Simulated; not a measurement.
# Cl4Os, PBE: a self-consistent calculation at fixed positions

Program: an electronic-structure code (development build), plane waves with its own PAW datasets. The cell is a slab in vacuum. It was generated, and needn't be a real material.

## Input

Lengths are in Å, energies in eV and positions fractional. Keys for the starting density, mixing and convergence are left out.

```yaml
crystal:
  lattice:
    - [3.585724, 0.0, 0.0]
    - [0.07578, 5.66224, 0.0]
    - [0.0, 0.0, 14.386506]
  atoms:
    - { symbol: Cl, position: [0.444093, 0.130096, 0.137728] }
    - { symbol: Cl, position: [0.468645, 0.719181, 0.283766] }
    - { symbol: Os, position: [0.951888, 0.934542, 0.207289] }
    - { symbol: Cl, position: [0.973314, 0.208658, 0.316926] }
    - { symbol: Cl, position: [0.013487, 0.727546, 0.09475] }
kpoints:
  mp_grid: { grid: [5, 3, 1], shift: [0.5, 0.0, 0.0] }
magnetization:
  spin_polarized: false
scf:
  occupations: { method: fermi_dirac }
  lower_state_search: "off"
hamiltonian:
  pseudopotentials: { kind: paw }
  xc: pbe
basis:
  ecutwfc: 420
```

## Result

- Free energy: -15703.2808 eV per cell, -3140.6562 eV per atom (its zero depends on the PAW datasets)
- Energy extrapolated to zero smearing: -15703.1702 eV per cell
- Valence electrons: 44
- k-points at the start of the run: 8
- Spin: not polarised

Electrons near each atom are the smooth valence density's integral over a sphere (radii in Å: Cl 1.28, Os 1.40). The spheres may overlap, only waves up to 11 Å⁻¹ are summed, and the values aren't ionic charges.

| Atom | Electrons |
|---|---|
| Cl 1 | 6.36 |
| Cl 2 | 6.24 |
| Os 3 | 15.35 |
| Cl 4 | 6.27 |
| Cl 5 | 6.54 |

Long-wave Fourier components of the smooth valence density, as its integral over the cell times exp(-iG·r), in electrons:

| h k l | d, Å | Re | Im |
|---|---|---|---|
| 0 0 1 | 14.386 | 9.90 | -36.7 |
| 0 0 2 | 7.193 | -20.7 | -11.9 |
| 0 1 0 | 5.662 | 15.7 | 6.85 |
| 0 1 1 | 5.269 | 9.95 | -9.76 |
| 0 1 -1 | 5.269 | -0.79 | 18.5 |
| 0 0 3 | 4.795 | -6.44 | 6.59 |
| 0 1 2 | 4.449 | -5.06 | -10.6 |
| 0 1 -2 | 4.449 | -15.3 | 4.87 |
| 0 1 3 | 3.659 | -11.2 | 2.61 |
| 0 1 -3 | 3.659 | -6.34 | -8.24 |
| 0 0 4 | 3.597 | 0.22 | 0.23 |
| 1 0 0 | 3.585 | 10.2 | 1.17 |
| 1 0 1 | 3.479 | 4.14 | -9.00 |
| 1 0 -1 | 3.479 | 1.15 | 7.99 |

This state isn't known to be the ground state.
